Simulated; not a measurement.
# Y2Bi2O8, a composed functional: a self-consistent calculation at fixed positions

Program: an electronic-structure code (development build), plane waves with its own PAW datasets. The cell is a known structure type with other elements put in, at an estimated volume. It was generated, and needn't be a real material.

## Input

Lengths are in Å, energies in eV and positions fractional. Keys for the starting density, mixing and convergence are left out.

```yaml
crystal:
  lattice:
    - [-3.657682, 3.657682, 3.198458]
    - [3.657682, -3.657682, 3.198458]
    - [3.657682, 3.657682, -3.198458]
  atoms:
    - { symbol: "Y", position: [0.875, 0.125, 0.75] }
    - { symbol: "Y", position: [0.125, 0.875, 0.25] }
    - { symbol: Bi, position: [0.625, 0.375, 0.25] }
    - { symbol: Bi, position: [0.375, 0.625, 0.75] }
    - { symbol: O, position: [0.6398, 0.2147, 0.4251] }
    - { symbol: O, position: [0.2147, 0.2896, 0.5749] }
    - { symbol: O, position: [0.2896, 0.2147, 0.0749] }
    - { symbol: O, position: [0.2147, 0.6398, 0.9251] }
    - { symbol: O, position: [0.3602, 0.7853, 0.5749] }
    - { symbol: O, position: [0.7853, 0.3602, 0.0749] }
    - { symbol: O, position: [0.7104, 0.7853, 0.9251] }
    - { symbol: O, position: [0.7853, 0.7104, 0.4251] }
kpoints:
  mp_grid: { grid: [4, 4, 4], shift: [0.0, 0.0, 0.0] }
magnetization:
  spin_polarized: false
scf:
  occupations: { method: cold, width: 0.0474 }
  lower_state_search: "off"
hamiltonian:
  pseudopotentials: { kind: paw }
  xc: { exchange: slater, correlation: pbe }
basis:
  ecutwfc: 420
```

## Result

- Free energy: -35738.6333 eV per cell, -2978.2194 eV per atom (its zero depends on the PAW datasets)
- Energy extrapolated to zero smearing: -35738.6333 eV per cell
- Valence electrons: 100
- k-points at the start of the run: 13
- Spin: not polarised

Electrons near each atom are the smooth valence density's integral over a sphere (radii in Å: Y 1.40, Bi 1.40, O 0.95). The spheres may overlap, only waves up to 11 Å⁻¹ are summed, and the values aren't ionic charges.

| Atom | Electrons |
|---|---|
| Y 1 | 8.71 |
| Y 2 | 8.71 |
| Bi 3 | 16.91 |
| Bi 4 | 16.91 |
| O 5 | 6.02 |
| O 6 | 6.02 |
| O 7 | 6.02 |
| O 8 | 6.02 |
| O 9 | 6.02 |
| O 10 | 6.02 |
| O 11 | 6.02 |
| O 12 | 6.02 |

Long-wave Fourier components of the smooth valence density, as its integral over the cell times exp(-iG·r), in electrons:

| h k l | d, Å | Re | Im |
|---|---|---|---|
| 0 1 0 | 4.816 | -9.56 | 0.00 |
| 0 1 -1 | 4.816 | 9.56 | 0.00 |
| 1 0 0 | 4.816 | -9.56 | 0.00 |
| 1 0 -1 | 4.816 | -9.56 | 0.00 |
| 1 -1 -1 | 3.658 | 39.3 | 0.00 |
| 1 -1 1 | 3.658 | -39.3 | 0.00 |
| 1 0 -2 | 2.913 | 13.8 | 0.00 |
| 1 -2 0 | 2.913 | 13.8 | 0.00 |
| 2 -1 0 | 2.913 | 13.8 | 0.00 |
| 2 -1 -1 | 2.913 | -13.8 | 0.00 |
| 0 1 1 | 2.913 | -13.8 | 0.00 |
| 0 1 -2 | 2.913 | 13.8 | 0.00 |
| 1 0 1 | 2.913 | 13.8 | 0.00 |
| 1 -2 1 | 2.913 | 13.8 | 0.00 |

This state isn't known to be the ground state.
